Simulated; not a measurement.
# O3PbTi, PBEsol +U with spin-orbit coupling: a self-consistent calculation at fixed positions

Program: an electronic-structure code (development build), plane waves with its own PAW datasets. The cell is strained, with displaced atoms. It was generated, and needn't be a real material.

## Input

Lengths are in Å, energies in eV and positions fractional. Keys for the starting density, mixing and convergence are left out.

```yaml
crystal:
  lattice:
    - [3.90338985, 0.00248616, 0.00197504]
    - [0.00248616, 3.89132739, 0.00071085]
    - [0.00209186, 0.00075289, 4.13284448]
  atoms:
    - { symbol: O, position: [0.49890157, 0.00866742, 0.60695098] }
    - { symbol: O, position: [0.99851751, 0.49960049, 0.61098313] }
    - { symbol: O, position: [0.50857045, 0.50606389, 0.12953342] }
    - { symbol: Pb, position: [0.00532493, 0.00323385, 0.99962058] }
    - { symbol: Ti, position: [0.48882311, 0.51210699, 0.52574623], spin: 1, spin_axis: [0.00051, 0.00018, 1.0] }
kpoints:
  mp_grid: { grid: [5, 5, 4], shift: [0.5, 0.0, 0.0] }
magnetization:
  noncollinear: true
  spin_orbit: true
scf:
  occupations: { method: fermi_dirac }
hamiltonian:
  pseudopotentials: { kind: paw_fr }
  xc: pbesol
  hubbard:
    projectors: all-electron-ortho-atomic
    sites: [{ species: Ti, l: d, u_eff: 1.9 }]
basis:
  ecutwfc: 420
```

## Result

- Free energy: -15951.1928 eV per cell, -3190.2386 eV per atom (its zero depends on the PAW datasets)
- Energy extrapolated to zero smearing: -15951.1928 eV per cell
- Valence electrons: 44
- k-points at the start of the run: 100
- Spin: spinor wavefunctions, with every site's spin moment under 0.01 μB

Electrons near each atom are the smooth valence density's integral over a sphere (radii in Å: O 0.95, Pb 1.40, Ti 1.40). The spheres may overlap, only waves up to 11 Å⁻¹ are summed, and the values aren't ionic charges.

| Atom | Electrons |
|---|---|
| O 1 | 5.69 |
| O 2 | 5.69 |
| O 3 | 5.78 |
| Pb 4 | 11.85 |
| Ti 5 | 12.50 |

Eigenvalues of the Hubbard occupation matrices (spin and orbital together):

- Ti 5 3d: 0.15 0.15 0.21 0.21 0.22 0.22 0.27 0.27 0.32 0.32

Long-wave Fourier components of the smooth valence density, as the integral over the cell of the density times exp(-iG·r), in electrons:

| h k l | d, Å | Re | Im |
|---|---|---|---|
| 0 0 1 | 4.133 | -3.55 | 4.19 |
| 1 0 0 | 3.903 | -4.28 | -0.62 |
| 0 1 0 | 3.891 | -4.28 | 0.36 |
| 1 0 1 | 2.839 | 11.2 | 2.53 |
| 1 0 -1 | 2.836 | 10.6 | -1.74 |
| 0 1 1 | 2.834 | 10.9 | 1.61 |
| 0 1 -1 | 2.833 | 10.6 | -2.31 |
| 1 1 0 | 2.758 | 9.22 | -0.64 |
| 1 -1 0 | 2.754 | 9.17 | 0.54 |
| 1 1 1 | 2.295 | 7.46 | -6.86 |
| 1 1 -1 | 2.293 | 8.09 | 5.69 |
| 1 -1 1 | 2.292 | 7.82 | -7.02 |
| 1 -1 -1 | 2.291 | 7.87 | 5.55 |
| 0 0 2 | 2.066 | 10.3 | -10.9 |

This state isn't known to be the ground state.
